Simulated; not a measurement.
# Os2S4, HSE06: a self-consistent calculation at fixed positions

Program: an electronic-structure code (development build), plane waves with its own PAW datasets. The cell is a known structure type with other elements put in, at an estimated volume. It was generated, and needn't be a real material. It carries a charge of +2 e.

## Input

Lengths are in Å, energies in eV and positions fractional. Keys for the starting density, mixing and convergence are left out.

```yaml
crystal:
  lattice:
    - [1.54925974, 2.68339554, 0.0]
    - [-1.54925974, 2.68339554, 0.0]
    - [0.0, 0.0, 12.17971267]
  atoms:
    - { symbol: Os, position: [0.33333, 0.33334, 0.25], spin: 2.0 }
    - { symbol: Os, position: [0.66666, 0.66667, 0.75], spin: 2.0 }
    - { symbol: S, position: [0.33333, 0.33334, 0.625] }
    - { symbol: S, position: [0.66666, 0.66667, 0.125] }
    - { symbol: S, position: [0.33333, 0.33334, 0.875] }
    - { symbol: S, position: [0.66667, 0.66667, 0.375] }
kpoints:
  mp_grid: { grid: [7, 7, 2], shift: [0, 0, 0] }
magnetization:
  spin_polarized: true
scf:
  occupations: { method: fermi_dirac, width: 0.0111 }
hamiltonian:
  pseudopotentials: { kind: paw }
  xc: hse06
total_charge: 2
basis:
  ecutwfc: 420
```

## Result

- Free energy: -26406.3759 eV per cell, -4401.0626 eV per atom (its zero depends on the PAW datasets)
- Energy extrapolated to zero smearing: -26406.3754 eV per cell
- Valence electrons: 54
- k-points at the start of the run: 16
- Spin: collinear
- Total spin moment of the cell: about 2.0 μB

Electrons near each atom are the smooth valence density's integral over a sphere (radii in Å: Os 1.40, S 1.32). The spheres may overlap, only waves up to 11 Å⁻¹ are summed, and the values aren't ionic charges. The spin moments are the program's own, from other spheres that don't overlap.

| Atom | Electrons | Spin moment, μB |
|---|---|---|
| Os 1 | 14.99 | 0.77 |
| Os 2 | 14.99 | 0.77 |
| S 3 | 5.34 | 0.01 |
| S 4 | 5.34 | 0.01 |
| S 5 | 5.34 | 0.01 |
| S 6 | 5.34 | 0.01 |

Long-wave Fourier components of the smooth valence density, as the integral over the cell of the density times exp(-iG·r), in electrons:

| h k l | d, Å | Re | Im |
|---|---|---|---|
| 0 0 2 | 6.090 | -27.2 | 0.00 |
| 0 0 4 | 3.045 | 8.13 | 0.00 |
| 0 1 0 | 2.683 | -12.1 | 0.00 |
| 1 0 0 | 2.683 | -12.1 | 0.00 |
| 1 1 0 | 2.683 | -12.1 | 0.00 |
| 0 1 1 | 2.620 | -8.58 | 0.00 |
| 0 1 -1 | 2.620 | 8.58 | 0.00 |
| 1 0 1 | 2.620 | -8.58 | 0.00 |
| 1 0 -1 | 2.620 | 8.58 | 0.00 |
| 1 1 1 | 2.620 | 8.58 | 0.00 |
| 1 1 -1 | 2.620 | -8.58 | 0.00 |
| 0 1 2 | 2.456 | 7.06 | 0.00 |
| 0 1 -2 | 2.456 | 7.06 | 0.00 |
| 1 0 2 | 2.456 | 7.06 | 0.00 |

This state isn't known to be the ground state.
